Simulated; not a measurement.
# Te5Be2Rb, PBE: a self-consistent calculation at fixed positions

Program: an electronic-structure code (development build), plane waves with its own PAW datasets. The cell is a known structure type with other elements put in, at an estimated volume, with no exact symmetry. It was generated, and needn't be a real material.

## Input

Lengths are in Å, energies in eV and positions fractional. Keys for the starting density, mixing and convergence are left out.

```yaml
crystal:
  lattice:
    - [5.032157, 2.971124, 0.0]
    - [5.078834, -2.971124, 0.0]
    - [0.135333, -0.043599, -7.752989]
  atoms:
    - { symbol: Te, position: [0.323, 0.315, 0.2] }
    - { symbol: Te, position: [0.584, 0.916, 0.475] }
    - { symbol: Be, position: [0.695, 0.605, 0.587] }
    - { symbol: Te, position: [0.661, 0.673, 0.825] }
    - { symbol: Te, position: [0.034, 0.366, 0.533] }
    - { symbol: Be, position: [0.36, 0.26, 0.437] }
    - { symbol: Te, position: [0.47, 0.48, 0.53] }
    - { symbol: Rb, position: [0.0, 0.0, 0.0] }
kpoints:
  mp_grid: { grid: [4, 4, 3], shift: [0.0, 0.0, 0.0] }
magnetization:
  spin_polarized: false
scf:
  occupations: { method: fermi_dirac, width: 0.1177 }
  lower_state_search: "off"
hamiltonian:
  pseudopotentials: { kind: paw }
  xc: pbe
basis:
  ecutwfc: 420
```

## Result

- Free energy: -38335.2597 eV per cell, -4791.9075 eV per atom (its zero depends on the PAW datasets)
- Energy extrapolated to zero smearing: -38335.1078 eV per cell
- Valence electrons: 93
- k-points at the start of the run: 26
- Spin: not polarised

Electrons near each atom are the smooth valence density's integral over a sphere (radii in Å: Te 1.40, Be 1.31, Rb 1.40). The spheres may overlap, only waves up to 11 Å⁻¹ are summed, and the values aren't ionic charges.

| Atom | Electrons |
|---|---|
| Te 1 | 14.40 |
| Te 2 | 14.77 |
| Be 3 | 5.70 |
| Te 4 | 14.38 |
| Te 5 | 14.76 |
| Be 6 | 5.75 |
| Te 7 | 14.72 |
| Rb 8 | 7.46 |

Long-wave Fourier components of the smooth valence density, as its integral over the cell times exp(-iG·r), in electrons:

| h k l | d, Å | Re | Im |
|---|---|---|---|
| 0 0 1 | 7.753 | -27.0 | 2.81 |
| 0 1 0 | 5.140 | -16.2 | -5.74 |
| 1 0 0 | 5.106 | -18.8 | 0.93 |
| 1 1 0 | 5.055 | -21.0 | -5.29 |
| 0 1 1 | 4.311 | -5.86 | -0.23 |
| 1 0 1 | 4.272 | -5.77 | 1.23 |
| 1 1 1 | 4.268 | 31.7 | 5.76 |
| 0 1 -1 | 4.257 | 29.7 | 12.5 |
| 1 0 -1 | 4.256 | 31.0 | -1.37 |
| 1 1 -1 | 4.201 | -7.77 | -2.57 |
| 0 0 2 | 3.877 | 22.7 | -2.95 |
| 0 1 2 | 3.116 | -13.1 | 6.61 |
| 1 1 2 | 3.102 | 12.6 | -7.15 |
| 1 0 2 | 3.093 | -11.4 | -1.50 |

This state isn't known to be the ground state.
